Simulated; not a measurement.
# Co2O4, r2SCAN: a self-consistent calculation at fixed positions

Program: an electronic-structure code (development build), plane waves with its own PAW datasets. The cell is a known structure type with other elements put in, at an estimated volume. It was generated, and needn't be a real material.

## Input

Lengths are in Å, energies in eV and positions fractional. Keys for the starting density, mixing and convergence are left out.

```yaml
crystal:
  lattice:
    - [4.48547828, 0.0, 0.0]
    - [0.0, 4.48547828, 0.0]
    - [0.0, 0.0, 2.94853667]
  atoms:
    - { symbol: Co, position: [0.0, 0.0, 0.0], spin: 5.0 }
    - { symbol: Co, position: [0.5, 0.5, 0.5], spin: 5.0 }
    - { symbol: O, position: [0.304, 0.304, 0.0] }
    - { symbol: O, position: [0.696, 0.696, 0.0] }
    - { symbol: O, position: [0.804, 0.196, 0.5] }
    - { symbol: O, position: [0.196, 0.804, 0.5] }
kpoints:
  mp_grid: { grid: [4, 4, 6], shift: [0.5, 0.5, 0.0] }
magnetization:
  spin_polarized: true
scf:
  occupations: { method: fermi_dirac }
hamiltonian:
  pseudopotentials: { kind: paw }
  xc: r2scan
basis:
  ecutwfc: 500
```

## Result

- Free energy: -12532.9130 eV per cell, -2088.8188 eV per atom (its zero depends on the PAW datasets)
- Energy extrapolated to zero smearing: -12532.8775 eV per cell
- Valence electrons: 58
- k-points at the start of the run: 12
- Spin: collinear
- Total spin moment of the cell: about 2.3 μB

Electrons near each atom are the smooth valence density's integral over a sphere (radii in Å: Co 1.39, O 0.95). The spheres may overlap, only waves up to 11 Å⁻¹ are summed, and the values aren't ionic charges. The spin moments are the program's own, from other spheres that don't overlap.

| Atom | Electrons | Spin moment, μB |
|---|---|---|
| Co 1 | 17.45 | 0.67 |
| Co 2 | 17.45 | 0.67 |
| O 3 | 5.59 | 0.21 |
| O 4 | 5.59 | 0.21 |
| O 5 | 5.59 | 0.21 |
| O 6 | 5.59 | 0.21 |

Long-wave Fourier components of the smooth valence density, as the integral over the cell of the density times exp(-iG·r), in electrons:

| h k l | d, Å | Re | Im |
|---|---|---|---|
| 1 1 0 | 3.172 | 27.3 | 0.00 |
| 1 -1 0 | 3.172 | 27.3 | 0.00 |
| 0 1 1 | 2.464 | 17.1 | 0.00 |
| 0 1 -1 | 2.464 | 17.1 | 0.00 |
| 1 0 1 | 2.464 | 17.1 | 0.00 |
| 1 0 -1 | 2.464 | 17.1 | 0.00 |
| 0 2 0 | 2.243 | 10.2 | 0.00 |
| 2 0 0 | 2.243 | 10.2 | 0.00 |
| 1 1 1 | 2.159 | -11.7 | 0.00 |
| 1 1 -1 | 2.159 | -11.7 | 0.00 |
| 1 -1 1 | 2.159 | 11.7 | 0.00 |
| 1 -1 -1 | 2.159 | 11.7 | 0.00 |
| 1 2 0 | 2.006 | 7.12 | 0.00 |
| 1 -2 0 | 2.006 | -7.12 | 0.00 |

This state isn't known to be the ground state.
